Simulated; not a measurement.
# Ru3B2Ce, r2SCAN: a self-consistent calculation at fixed positions

Program: an electronic-structure code (development build), plane waves with its own PAW datasets. The cell matches entry 1510974 of the Crystallography Open Database, at 0.962 times its volume per atom.

## Input

Lengths are in Å, energies in eV and positions fractional. Keys for the starting density, mixing and convergence are left out.

```yaml
crystal:
  lattice:
    - [5.4566522, 0.0, 0.0]
    - [-2.7283261, 4.72559705, 0.0]
    - [0.0, 0.0, 2.95293047]
  atoms:
    - { symbol: Ru, position: [0.5, 0.0, 0.5] }
    - { symbol: Ru, position: [0.5, 0.5, 0.5] }
    - { symbol: Ru, position: [0.0, 0.5, 0.5] }
    - { symbol: B, position: [0.3333, 0.6667, 0.0] }
    - { symbol: B, position: [0.6666, 0.3333, 0.0] }
    - { symbol: Ce, position: [0.0, 0.0, 0.0] }
kpoints:
  mp_grid: { grid: [4, 4, 6], shift: [0.0, 0.0, 0.0] }
magnetization:
  spin_polarized: true
scf:
  occupations: { method: fermi_dirac }
hamiltonian:
  pseudopotentials: { kind: paw }
  xc: r2scan
basis:
  ecutwfc: 500
```

## Result

- Free energy: -24578.1711 eV per cell, -4096.3619 eV per atom (its zero depends on the PAW datasets)
- Energy extrapolated to zero smearing: -24578.1013 eV per cell
- Valence electrons: 66
- k-points at the start of the run: 28
- Spin: collinear
- Total spin moment of the cell: about 0.0 μB

Electrons near each atom are the smooth valence density's integral over a sphere (radii in Å: Ru 1.40, B 1.15, Ce 1.40). The spheres may overlap, only waves up to 11 Å⁻¹ are summed, and the values aren't ionic charges. The spin moments are the program's own, from other spheres that don't overlap.

| Atom | Electrons | Spin moment, μB |
|---|---|---|
| Ru 1 | 15.69 | 0.00 |
| Ru 2 | 15.68 | 0.00 |
| Ru 3 | 15.68 | 0.00 |
| B 4 | 3.30 | 0.00 |
| B 5 | 3.30 | 0.00 |
| Ce 6 | 9.53 | 0.01 |

Long-wave Fourier components of the smooth valence density, as its integral over the cell times exp(-iG·r), in electrons:

| h k l | d, Å | Re | Im |
|---|---|---|---|
| 1 0 0 | 4.726 | -7.21 | 0.00 |
| 1 -1 0 | 4.726 | -7.21 | 0.00 |
| 0 1 0 | 4.726 | -7.21 | 0.00 |
| 0 0 1 | 2.953 | -21.5 | 0.00 |
| 2 -1 0 | 2.728 | -2.87 | 0.00 |
| 1 1 0 | 2.728 | -2.87 | 0.00 |
| 1 -2 0 | 2.728 | -2.87 | 0.00 |
| 1 0 1 | 2.504 | 10.1 | 0.00 |
| 1 0 -1 | 2.504 | 10.1 | 0.00 |
| 1 -1 1 | 2.504 | 10.1 | 0.00 |
| 1 -1 -1 | 2.504 | 10.1 | 0.00 |
| 0 1 1 | 2.504 | 10.1 | 0.00 |
| 0 1 -1 | 2.504 | 10.1 | 0.00 |
| 2 0 0 | 2.363 | 23.9 | 0.00 |

This state isn't known to be the ground state. An open f shell has many self-consistent states, and a run often ends in a higher one.
